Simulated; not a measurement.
# Ba4Ge2S8, PBE: a self-consistent calculation at fixed positions

Program: an electronic-structure code (development build), plane waves with its own PAW datasets. The cell is a known structure type with other elements put in, then strained and with its atoms displaced. It was generated, and needn't be a real material.

## Input

Lengths are in Å, energies in eV and positions fractional. Keys for the starting density, mixing and convergence are left out.

```yaml
crystal:
  lattice:
    - [6.758756, 0.164738, -0.032384]
    - [0.167046, 6.763269, -0.088151]
    - [-2.945357, -0.178512, 8.253926]
  atoms:
    - { symbol: Ba, position: [0.287617, 0.255735, 0.060505] }
    - { symbol: Ba, position: [0.73814, 0.732218, 0.941203] }
    - { symbol: Ba, position: [0.198152, 0.260341, 0.537959] }
    - { symbol: Ba, position: [0.802257, 0.745349, 0.478253] }
    - { symbol: Ge, position: [0.774432, 0.238314, 0.698633] }
    - { symbol: Ge, position: [0.188914, 0.764534, 0.25666] }
    - { symbol: S, position: [0.643007, 0.251067, 0.434962] }
    - { symbol: S, position: [0.35801, 0.734556, 0.533543] }
    - { symbol: S, position: [0.999543, 0.489491, 0.248795] }
    - { symbol: S, position: [0.008498, 0.97413, 0.787011] }
    - { symbol: S, position: [0.016289, 0.503068, 0.753031] }
    - { symbol: S, position: [0.998353, 0.0142, 0.239466] }
    - { symbol: S, position: [0.575852, 0.245078, 0.861029] }
    - { symbol: S, position: [0.414132, 0.731708, 0.137164] }
kpoints:
  mp_grid: { grid: [3, 3, 3], shift: [0.5, 0.5, 0.5] }
magnetization:
  spin_polarized: false
scf:
  occupations: { method: fermi_dirac }
  lower_state_search: "off"
hamiltonian:
  pseudopotentials: { kind: paw }
  xc: pbe
basis:
  ecutwfc: 420
```

## Result

- Free energy: -39623.7061 eV per cell, -2830.2647 eV per atom (its zero depends on the PAW datasets)
- Energy extrapolated to zero smearing: -39623.7061 eV per cell
- Valence electrons: 116
- k-points at the start of the run: 14
- Spin: not polarised

Electrons near each atom are the smooth valence density's integral over a sphere (radii in Å: Ba 1.40, Ge 1.40, S 1.32). The spheres may overlap, only waves up to 11 Å⁻¹ are summed, and the values aren't ionic charges.

| Atom | Electrons |
|---|---|
| Ba 1 | 7.33 |
| Ba 2 | 7.34 |
| Ba 3 | 7.41 |
| Ba 4 | 7.40 |
| Ge 5 | 13.21 |
| Ge 6 | 13.61 |
| S 7 | 5.35 |
| S 8 | 5.31 |
| S 9 | 5.40 |
| S 10 | 5.36 |
| S 11 | 5.38 |
| S 12 | 5.54 |
| S 13 | 5.34 |
| S 14 | 5.44 |

Long-wave Fourier components of the smooth valence density, as its integral over the cell times exp(-iG·r), in electrons:

| h k l | d, Å | Re | Im |
|---|---|---|---|
| 0 0 1 | 8.238 | -7.23 | -1.00 |
| 0 1 0 | 6.755 | -0.87 | 0.10 |
| 1 0 0 | 6.351 | 14.3 | -0.12 |
| 1 0 -1 | 6.138 | 20.8 | -1.43 |
| 0 1 -1 | 5.291 | -22.9 | 3.14 |
| 0 1 1 | 5.159 | 24.4 | 2.73 |
| 1 1 0 | 4.716 | 10.8 | 4.26 |
| 1 1 -1 | 4.673 | -6.24 | 2.62 |
| 1 -1 0 | 4.543 | -9.01 | -3.21 |
| 1 -1 -1 | 4.423 | 12.0 | -2.85 |
| 1 0 1 | 4.364 | -27.7 | -4.85 |
| 1 0 -2 | 4.160 | -11.1 | 1.89 |
| 0 0 2 | 4.119 | -12.4 | -4.25 |
| 1 1 1 | 3.686 | -5.04 | -1.11 |

This state isn't known to be the ground state.
